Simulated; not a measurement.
# Y4Na4O8, r2SCAN: a self-consistent calculation at fixed positions

Program: an electronic-structure code (development build), plane waves with its own PAW datasets. The cell is disordered. It was generated, and needn't be a real material.

## Input

Lengths are in Å, energies in eV and positions fractional. Keys for the starting density, mixing and convergence are left out.

```yaml
crystal:
  lattice:
    - [6.230392, -0.882201, 0.060818]
    - [-0.157571, 5.457987, -0.418641]
    - [0.709674, 1.48595, 6.396058]
  atoms:
    - { symbol: "Y", position: [0.402397, 0.050381, 0.898869] }
    - { symbol: "Y", position: [0.980287, 0.814802, 0.148301] }
    - { symbol: Na, position: [0.085535, 0.635894, 0.544097] }
    - { symbol: Na, position: [0.625903, 0.685423, 0.73597] }
    - { symbol: "Y", position: [0.377101, 0.569646, 0.200433] }
    - { symbol: "Y", position: [0.676733, 0.288841, 0.498316] }
    - { symbol: O, position: [0.769562, 0.043657, 0.819982] }
    - { symbol: O, position: [0.086414, 0.383129, 0.943057] }
    - { symbol: O, position: [0.190398, 0.165817, 0.220669] }
    - { symbol: O, position: [0.938532, 0.187082, 0.272481] }
    - { symbol: Na, position: [0.194872, 0.173837, 0.543965] }
    - { symbol: Na, position: [0.743581, 0.360485, 0.053877] }
    - { symbol: O, position: [0.979152, 0.917401, 0.78961] }
    - { symbol: O, position: [0.99529, 0.630102, 0.860715] }
    - { symbol: O, position: [0.906464, 0.951381, 0.460042] }
    - { symbol: O, position: [0.677208, 0.95767, 0.077067] }
kpoints:
  mp_grid: { grid: [3, 4, 3], shift: [0.0, 0.0, 0.0] }
magnetization:
  spin_polarized: false
scf:
  occupations: { method: fermi_dirac, width: 0.0534 }
  lower_state_search: "off"
hamiltonian:
  pseudopotentials: { kind: paw }
  xc: r2scan
basis:
  ecutwfc: 500
```

## Result

- Free energy: -25924.3232 eV per cell, -1620.2702 eV per atom (its zero depends on the PAW datasets)
- Energy extrapolated to zero smearing: -25924.2861 eV per cell
- Valence electrons: 128
- k-points at the start of the run: 19
- Spin: not polarised

Electrons near each atom are the smooth valence density's integral over a sphere (radii in Å: Y 1.40, Na 1.40, O 0.95). The spheres may overlap, only waves up to 11 Å⁻¹ are summed, and the values aren't ionic charges.

| Atom | Electrons |
|---|---|
| Y 1 | 9.10 |
| Y 2 | 9.18 |
| Na 3 | 8.67 |
| Na 4 | 8.55 |
| Y 5 | 9.09 |
| Y 6 | 9.01 |
| O 7 | 5.64 |
| O 8 | 5.57 |
| O 9 | 5.67 |
| O 10 | 5.62 |
| Na 11 | 8.79 |
| Na 12 | 8.93 |
| O 13 | 5.67 |
| O 14 | 5.72 |
| O 15 | 5.63 |
| O 16 | 5.67 |

Long-wave Fourier components of the smooth valence density, as the integral over the cell of the density times exp(-iG·r), in electrons:

| h k l | d, Å | Re | Im |
|---|---|---|---|
| 0 0 1 | 6.492 | 10.1 | 0.98 |
| 1 0 0 | 6.163 | 20.9 | 8.39 |
| 0 1 0 | 5.324 | 9.41 | -4.57 |
| 1 0 1 | 4.742 | -10.8 | 3.32 |
| 0 1 1 | 4.495 | -8.32 | 7.10 |
| 1 -1 0 | 4.455 | 6.42 | -0.61 |
| 1 0 -1 | 4.239 | 0.94 | 8.88 |
| 0 1 -1 | 3.821 | 10.7 | 0.56 |
| 1 -1 -1 | 3.774 | -14.9 | 6.24 |
| 1 1 0 | 3.706 | 2.57 | 9.00 |
| 1 -1 1 | 3.580 | -2.85 | -0.50 |
| 1 1 1 | 3.504 | -9.51 | -15.8 |
| 0 0 2 | 3.246 | 5.06 | -4.89 |
| 2 0 0 | 3.082 | 0.47 | -10.7 |

This state isn't known to be the ground state.
